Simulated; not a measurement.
# Tl2O2CaP2, PBEsol: a self-consistent calculation at fixed positions

Program: an electronic-structure code (development build), plane waves with its own PAW datasets. The cell is a known structure type with other elements put in, then strained and with its atoms displaced. It was generated, and needn't be a real material.

## Input

Lengths are in Å, energies in eV and positions fractional. Keys for the starting density, mixing and convergence are left out.

```yaml
crystal:
  lattice:
    - [2.726397, 5.071513, 0.087332]
    - [-2.906817, 5.175679, 0.042276]
    - [0.066714, 0.110799, 8.348488]
  atoms:
    - { symbol: Tl, position: [0.643346, 0.694387, 0.683754] }
    - { symbol: Tl, position: [0.349065, 0.304397, 0.291689] }
    - { symbol: O, position: [0.651112, 0.629049, 0.44167] }
    - { symbol: O, position: [0.349139, 0.306187, 0.540562] }
    - { symbol: Ca, position: [0.00473, 0.968611, 0.002634] }
    - { symbol: P, position: [0.658409, 0.717748, 0.261982] }
    - { symbol: P, position: [0.332875, 0.31621, 0.751843] }
kpoints:
  mp_grid: { grid: [4, 4, 2], shift: [0.5, 0.5, 0.5] }
magnetization:
  spin_polarized: false
scf:
  occupations: { method: fermi_dirac, width: 0.0527 }
  lower_state_search: "off"
hamiltonian:
  pseudopotentials: { kind: paw }
  xc: pbesol
basis:
  ecutwfc: 420
```

## Result

- Free energy: -26982.4600 eV per cell, -3854.6371 eV per atom (its zero depends on the PAW datasets)
- Energy extrapolated to zero smearing: -26982.4346 eV per cell
- Valence electrons: 58
- k-points at the start of the run: 16
- Spin: not polarised

Electrons near each atom are the smooth valence density's integral over a sphere (radii in Å: Tl 1.40, O 0.95, Ca 1.40, P 1.39). The spheres may overlap, only waves up to 11 Å⁻¹ are summed, and the values aren't ionic charges.

| Atom | Electrons |
|---|---|
| Tl 1 | 11.28 |
| Tl 2 | 11.28 |
| O 3 | 5.79 |
| O 4 | 5.64 |
| Ca 5 | 8.16 |
| P 6 | 5.13 |
| P 7 | 4.46 |

Long-wave Fourier components of the smooth valence density, as its integral over the cell times exp(-iG·r), in electrons:

| h k l | d, Å | Re | Im |
|---|---|---|---|
| 0 0 1 | 8.346 | -10.3 | -1.31 |
| 1 1 0 | 5.120 | -12.3 | 0.56 |
| 0 1 0 | 5.011 | -7.28 | 0.50 |
| 1 0 0 | 4.859 | -14.4 | -0.65 |
| 1 1 1 | 4.416 | 21.4 | 3.69 |
| 1 1 -1 | 4.314 | 6.69 | 2.63 |
| 0 1 -1 | 4.300 | 22.1 | 0.94 |
| 0 1 1 | 4.292 | 5.79 | 1.33 |
| 1 0 1 | 4.249 | 10.1 | -0.96 |
| 0 0 2 | 4.173 | -4.74 | -0.96 |
| 1 0 -1 | 4.151 | 22.4 | -1.49 |
| 1 1 2 | 3.277 | 9.33 | 0.67 |
| 0 1 -2 | 3.210 | 2.83 | 1.92 |
| 1 0 2 | 3.209 | 13.0 | 1.07 |

This state isn't known to be the ground state.
